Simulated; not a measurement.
# Tl6IO2, PBE: a self-consistent calculation at fixed positions

Program: an electronic-structure code (development build), plane waves with its own PAW datasets. The cell is a crystal's, with a point defect. It was generated, and needn't be a real material.

## Input

Lengths are in Å, energies in eV and positions fractional. Keys for the starting density, mixing and convergence are left out.

```yaml
crystal:
  lattice:
    - [3.650217, 6.335514, 0.12947]
    - [-3.668313, 6.345962, 0.184481]
    - [-0.048954, 0.161304, 6.736189]
  atoms:
    - { symbol: Tl, position: [0.11575, 0.137039, 0.230802] }
    - { symbol: Tl, position: [0.789373, 0.337724, 0.741908] }
    - { symbol: Tl, position: [0.63966, 0.173804, 0.305018] }
    - { symbol: Tl, position: [0.806356, 0.856961, 0.751456] }
    - { symbol: Tl, position: [0.145766, 0.658538, 0.232461] }
    - { symbol: Tl, position: [0.2767, 0.837014, 0.761598] }
    - { symbol: I, position: [0.679603, 0.714405, 0.212572] }
    - { symbol: O, position: [0.011373, 0.029163, 0.015364] }
    - { symbol: O, position: [0.958454, 0.031643, 0.529896] }
kpoints:
  mp_grid: { grid: [3, 3, 3], shift: [0.0, 0.0, 0.0] }
magnetization:
  spin_polarized: false
scf:
  occupations: { method: fermi_dirac }
  lower_state_search: "off"
hamiltonian:
  pseudopotentials: { kind: paw }
  xc: pbe
basis:
  ecutwfc: 420
```

## Result

- Free energy: -77310.8706 eV per cell, -8590.0967 eV per atom (its zero depends on the PAW datasets)
- Energy extrapolated to zero smearing: -77310.8190 eV per cell
- Valence electrons: 107
- k-points at the start of the run: 14
- Spin: not polarised

Electrons near each atom are the smooth valence density's integral over a sphere (radii in Å: Tl 1.40, I 1.40, O 0.95). The spheres may overlap, only waves up to 11 Å⁻¹ are summed, and the values aren't ionic charges.

| Atom | Electrons |
|---|---|
| Tl 1 | 11.38 |
| Tl 2 | 11.16 |
| Tl 3 | 11.16 |
| Tl 4 | 11.18 |
| Tl 5 | 11.15 |
| Tl 6 | 11.18 |
| I 7 | 15.07 |
| O 8 | 5.57 |
| O 9 | 5.50 |

Long-wave Fourier components of the smooth valence density, as its integral over the cell times exp(-iG·r), in electrons:

| h k l | d, Å | Re | Im |
|---|---|---|---|
| 0 0 1 | 6.730 | 2.71 | -13.4 |
| 0 1 0 | 6.343 | 21.0 | 12.1 |
| 1 1 0 | 6.335 | 17.4 | -6.60 |
| 1 0 0 | 6.331 | 17.4 | 17.1 |
| 1 1 1 | 4.729 | 1.24 | 6.59 |
| 0 1 1 | 4.704 | -3.59 | 11.3 |
| 1 0 1 | 4.638 | -2.30 | -1.19 |
| 1 0 -1 | 4.585 | 6.77 | -6.91 |
| 0 1 -1 | 4.533 | 0.93 | 3.01 |
| 1 1 -1 | 4.505 | -7.74 | -19.8 |
| 1 2 0 | 3.662 | 4.12 | -14.9 |
| 1 -1 0 | 3.659 | 5.31 | 1.10 |
| 2 1 0 | 3.654 | 7.07 | -13.8 |
| 0 0 2 | 3.365 | -44.8 | -5.75 |

This state isn't known to be the ground state.
